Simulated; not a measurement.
# Cu2Br2, PBE: a self-consistent calculation at fixed positions

Program: an electronic-structure code (development build), plane waves with its own PAW datasets. The cell is strained, with displaced atoms. It was generated, and needn't be a real material.

## Input

Lengths are in Å, energies in eV and positions fractional. Keys for the starting density, mixing and convergence are left out.

```yaml
crystal:
  lattice:
    - [-2.93206, -0.015145, 2.94347]
    - [2.804481, 0.006039, 2.815891]
    - [0.021184, 5.843915, -0.009106]
  atoms:
    - { symbol: Cu, position: [0.053626, 0.96781, 0.978662] }
    - { symbol: Cu, position: [0.463948, 0.586742, 0.448629] }
    - { symbol: Br, position: [0.007886, 0.483363, 0.241638] }
    - { symbol: Br, position: [0.502022, 0.85948, 0.726956] }
kpoints:
  mp_grid: { grid: [4, 5, 3], shift: [0.5, 0.0, 0.5] }
magnetization:
  spin_polarized: false
scf:
  occupations: { method: fermi_dirac }
  lower_state_search: "off"
hamiltonian:
  pseudopotentials: { kind: paw }
  xc: pbe
basis:
  ecutwfc: 420
```

## Result

- Free energy: -18816.5162 eV per cell, -4704.1291 eV per atom (its zero depends on the PAW datasets)
- Energy extrapolated to zero smearing: -18816.5162 eV per cell
- Valence electrons: 52
- k-points at the start of the run: 30
- Spin: not polarised

Electrons near each atom are the smooth valence density's integral over a sphere (radii in Å: Cu 1.40, Br 1.40). The spheres may overlap, only waves up to 11 Å⁻¹ are summed, and the values aren't ionic charges.

| Atom | Electrons |
|---|---|
| Cu 1 | 18.32 |
| Cu 2 | 18.99 |
| Br 3 | 6.21 |
| Br 4 | 6.57 |

Long-wave Fourier components of the smooth valence density, as the integral over the cell of the density times exp(-iG·r), in electrons:

| h k l | d, Å | Re | Im |
|---|---|---|---|
| 0 0 1 | 5.844 | 0.23 | -3.19 |
| 1 0 0 | 4.154 | -0.52 | -9.26 |
| 0 1 0 | 3.974 | 0.53 | 14.4 |
| 1 0 -1 | 3.398 | 29.8 | -1.50 |
| 1 0 1 | 3.374 | 28.5 | -2.00 |
| 0 1 1 | 3.291 | 25.7 | 6.59 |
| 0 1 -1 | 3.282 | 27.2 | -16.2 |
| 0 0 2 | 2.922 | 20.2 | 11.4 |
| 1 1 0 | 2.877 | 23.5 | -8.56 |
| 1 -1 0 | 2.866 | 18.3 | 5.05 |
| 1 1 -1 | 2.584 | 0.89 | 3.99 |
| 1 -1 -1 | 2.581 | -0.23 | -15.4 |
| 1 1 1 | 2.579 | 1.54 | 0.92 |
| 1 -1 1 | 2.566 | 5.12 | -16.8 |

This state isn't known to be the ground state.
